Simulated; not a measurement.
# O2Cu, PBE: a self-consistent calculation at fixed positions

Program: an electronic-structure code (development build), plane waves with its own PAW datasets. The cell is a known structure type with other elements put in, then strained and with its atoms displaced. It was generated, and needn't be a real material.

## Input

Lengths are in Å, energies in eV and positions fractional. Keys for the starting density, mixing and convergence are left out.

```yaml
crystal:
  lattice:
    - [-3.1e-05, 2.465208, 2.450373]
    - [2.345465, 0.058828, 2.391514]
    - [2.364215, 2.425099, 0.040078]
  atoms:
    - { symbol: O, position: [0.261233, 0.234746, 0.248893] }
    - { symbol: O, position: [0.758836, 0.755653, 0.749312] }
    - { symbol: Cu, position: [0.005035, 0.989368, 0.99612] }
kpoints:
  mp_grid: { grid: [6, 7, 7], shift: [0.0, 0.0, 0.0] }
magnetization:
  spin_polarized: false
scf:
  occupations: { method: fermi_dirac }
  lower_state_search: "off"
hamiltonian:
  pseudopotentials: { kind: paw }
  xc: pbe
basis:
  ecutwfc: 420
```

## Result

- Free energy: -7754.4118 eV per cell, -2584.8039 eV per atom (its zero depends on the PAW datasets)
- Energy extrapolated to zero smearing: -7754.3165 eV per cell
- Valence electrons: 31
- k-points at the start of the run: 148
- Spin: not polarised

Electrons near each atom are the smooth valence density's integral over a sphere (radii in Å: O 0.95, Cu 1.40). The spheres may overlap, only waves up to 11 Å⁻¹ are summed, and the values aren't ionic charges.

| Atom | Electrons |
|---|---|
| O 1 | 5.49 |
| O 2 | 5.49 |
| Cu 3 | 19.00 |

Long-wave Fourier components of the smooth valence density, as its integral over the cell times exp(-iG·r), in electrons:

| h k l | d, Å | Re | Im |
|---|---|---|---|
| 1 0 0 | 2.797 | 13.8 | -0.44 |
| 1 1 1 | 2.796 | 13.4 | 0.83 |
| 0 0 1 | 2.737 | 13.8 | 0.33 |
| 0 1 0 | 2.708 | 14.2 | 0.93 |
| 1 0 1 | 2.414 | 5.54 | 0.33 |
| 1 1 0 | 2.399 | 5.53 | 0.69 |
| 0 1 1 | 2.355 | 5.46 | 0.90 |
| 2 1 1 | 1.738 | 14.7 | -0.14 |
| 1 1 2 | 1.692 | 14.3 | 0.73 |
| 1 0 -1 | 1.688 | 14.2 | -0.85 |
| 1 -1 0 | 1.679 | 14.1 | -1.37 |
| 1 2 1 | 1.674 | 14.0 | 1.24 |
| 0 1 -1 | 1.668 | 14.0 | 0.52 |
| 2 1 2 | 1.470 | 8.52 | 0.44 |

This state isn't known to be the ground state.
